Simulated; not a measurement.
# Ru4Al2Nb2, a composed functional: a self-consistent calculation at fixed positions

Program: an electronic-structure code (development build), plane waves with its own PAW datasets. The cell is strained, with displaced atoms. It was generated, and needn't be a real material.

## Input

Lengths are in Å, energies in eV and positions fractional. Keys for the starting density, mixing and convergence are left out.

```yaml
crystal:
  lattice:
    - [-2.852986, -0.079721, 2.953847]
    - [2.950016, -0.155779, 3.050877]
    - [-0.076058, 6.168023, -0.2355]
  atoms:
    - { symbol: Ru, position: [0.013726, 0.51198, 0.254546] }
    - { symbol: Ru, position: [0.499438, 0.032765, 0.751366] }
    - { symbol: Ru, position: [0.996973, 0.480608, 0.737871] }
    - { symbol: Ru, position: [0.502156, 0.996804, 0.249308] }
    - { symbol: Al, position: [0.034664, 0.006736, 0.010231] }
    - { symbol: Al, position: [0.494913, 0.465676, 0.497144] }
    - { symbol: Nb, position: [0.991741, 0.979758, 0.492405] }
    - { symbol: Nb, position: [0.473857, 0.506629, 0.008142] }
kpoints:
  mp_grid: { grid: [3, 3, 2], shift: [0, 0, 0] }
magnetization:
  spin_polarized: false
scf:
  occupations: { method: fermi_dirac }
hamiltonian:
  pseudopotentials: { kind: paw }
  xc: { exchange: pbe, correlation: pbe, exx: { coeff: 0.212 } }
basis:
  ecutwfc: 420
```

## Result

The hybrid ran on the mesh above. Its free energy and density were then corrected to a 5×4×3 mesh, by adding the change that a PBE run showed between the two meshes.

- Free energy: -33706.4208 eV per cell, -4213.3026 eV per atom (its zero depends on the PAW datasets)
- Valence electrons: 96
- k-points at the start of the run: 10
- Spin: not polarised

Electrons near each atom are the smooth valence density's integral over a sphere (radii in Å: Ru 1.40, Al 1.40, Nb 1.40). The spheres may overlap, only waves up to 11 Å⁻¹ are summed, and the values aren't ionic charges.

| Atom | Electrons |
|---|---|
| Ru 1 | 15.78 |
| Ru 2 | 15.63 |
| Ru 3 | 15.62 |
| Ru 4 | 15.78 |
| Al 5 | 2.83 |
| Al 6 | 2.93 |
| Nb 7 | 11.89 |
| Nb 8 | 11.83 |

Long-wave Fourier components of the smooth valence density, as the integral over the cell of the density times exp(-iG·r), in electrons:

| h k l | d, Å | Re | Im |
|---|---|---|---|
| 0 0 1 | 6.153 | -1.31 | -1.26 |
| 0 1 0 | 4.233 | -0.17 | -1.69 |
| 1 0 0 | 4.102 | 0.03 | -2.05 |
| 0 1 -1 | 3.610 | -17.6 | -0.28 |
| 1 0 -1 | 3.471 | -14.0 | -1.86 |
| 0 1 1 | 3.377 | -7.65 | -0.61 |
| 1 0 1 | 3.358 | -15.7 | -1.81 |
| 0 0 2 | 3.076 | -24.6 | -0.98 |
| 1 1 0 | 2.994 | -23.9 | 4.15 |
| 1 -1 0 | 2.900 | -23.5 | 0.08 |
| 1 1 -1 | 2.778 | -0.08 | -0.04 |
| 1 -1 1 | 2.647 | 1.99 | 1.21 |
| 1 1 1 | 2.615 | 1.68 | -0.78 |
| 1 -1 -1 | 2.599 | -0.65 | 1.80 |

This state isn't known to be the ground state.
